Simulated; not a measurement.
# Mo2C3Eu2, PBE: a self-consistent calculation at fixed positions

Program: an electronic-structure code (development build), plane waves with its own PAW datasets. The cell is a known structure type with other elements put in, then strained and with its atoms displaced. It was generated, and needn't be a real material.

## Input

Lengths are in Å, energies in eV and positions fractional. Keys for the starting density, mixing and convergence are left out.

```yaml
crystal:
  lattice:
    - [-0.026312, 3.421231, -0.072293]
    - [6.041958, -1.756575, 0.050708]
    - [2.120906, 0.098499, -5.299467]
  atoms:
    - { symbol: Mo, position: [0.171322, 0.294194, 0.689476] }
    - { symbol: Mo, position: [0.862969, 0.720513, 0.314292] }
    - { symbol: C, position: [0.989586, 0.982379, 0.991816] }
    - { symbol: Eu, position: [0.382836, 0.79532, 0.811107] }
    - { symbol: Eu, position: [0.599954, 0.203067, 0.187446] }
    - { symbol: C, position: [0.75997, 0.519168, 0.714066] }
    - { symbol: C, position: [0.245446, 0.474302, 0.272942] }
kpoints:
  mp_grid: { grid: [6, 3, 4], shift: [0.5, 0.5, 0.5] }
magnetization:
  spin_polarized: false
scf:
  occupations: { method: fermi_dirac }
  lower_state_search: "off"
hamiltonian:
  pseudopotentials: { kind: paw }
  xc: pbe
basis:
  ecutwfc: 420
```

## Result

- Free energy: -28185.2587 eV per cell, -4026.4655 eV per atom (its zero depends on the PAW datasets)
- Energy extrapolated to zero smearing: -28184.5413 eV per cell
- Valence electrons: 74
- k-points at the start of the run: 36
- Spin: not polarised

Electrons near each atom are the smooth valence density's integral over a sphere (radii in Å: Mo 1.40, C 1.06, Eu 1.40). The spheres may overlap, only waves up to 11 Å⁻¹ are summed, and the values aren't ionic charges.

| Atom | Electrons |
|---|---|
| Mo 1 | 12.80 |
| Mo 2 | 12.85 |
| C 3 | 4.00 |
| Eu 4 | 14.89 |
| Eu 5 | 14.86 |
| C 6 | 3.74 |
| C 7 | 3.63 |

Long-wave Fourier components of the smooth valence density, as its integral over the cell times exp(-iG·r), in electrons:

| h k l | d, Å | Re | Im |
|---|---|---|---|
| 0 1 0 | 5.601 | -0.71 | 0.55 |
| 0 0 1 | 5.301 | 4.01 | 0.27 |
| 0 1 1 | 4.848 | 4.40 | -0.89 |
| 1 -1 0 | 3.297 | -2.68 | -1.70 |
| 0 1 -1 | 3.290 | 11.3 | 0.62 |
| 1 0 0 | 3.243 | -3.71 | -1.72 |
| 0 2 1 | 2.971 | -13.9 | 0.59 |
| 1 0 1 | 2.968 | 11.4 | -0.50 |
| 1 -1 -1 | 2.889 | 7.87 | -0.01 |
| 0 1 2 | 2.835 | -16.9 | 1.23 |
| 0 2 0 | 2.800 | -21.3 | 1.71 |
| 1 -1 1 | 2.719 | -21.3 | 0.19 |
| 0 0 2 | 2.651 | -23.2 | -0.02 |
| 1 0 -1 | 2.601 | -21.4 | 0.32 |

This state isn't known to be the ground state.
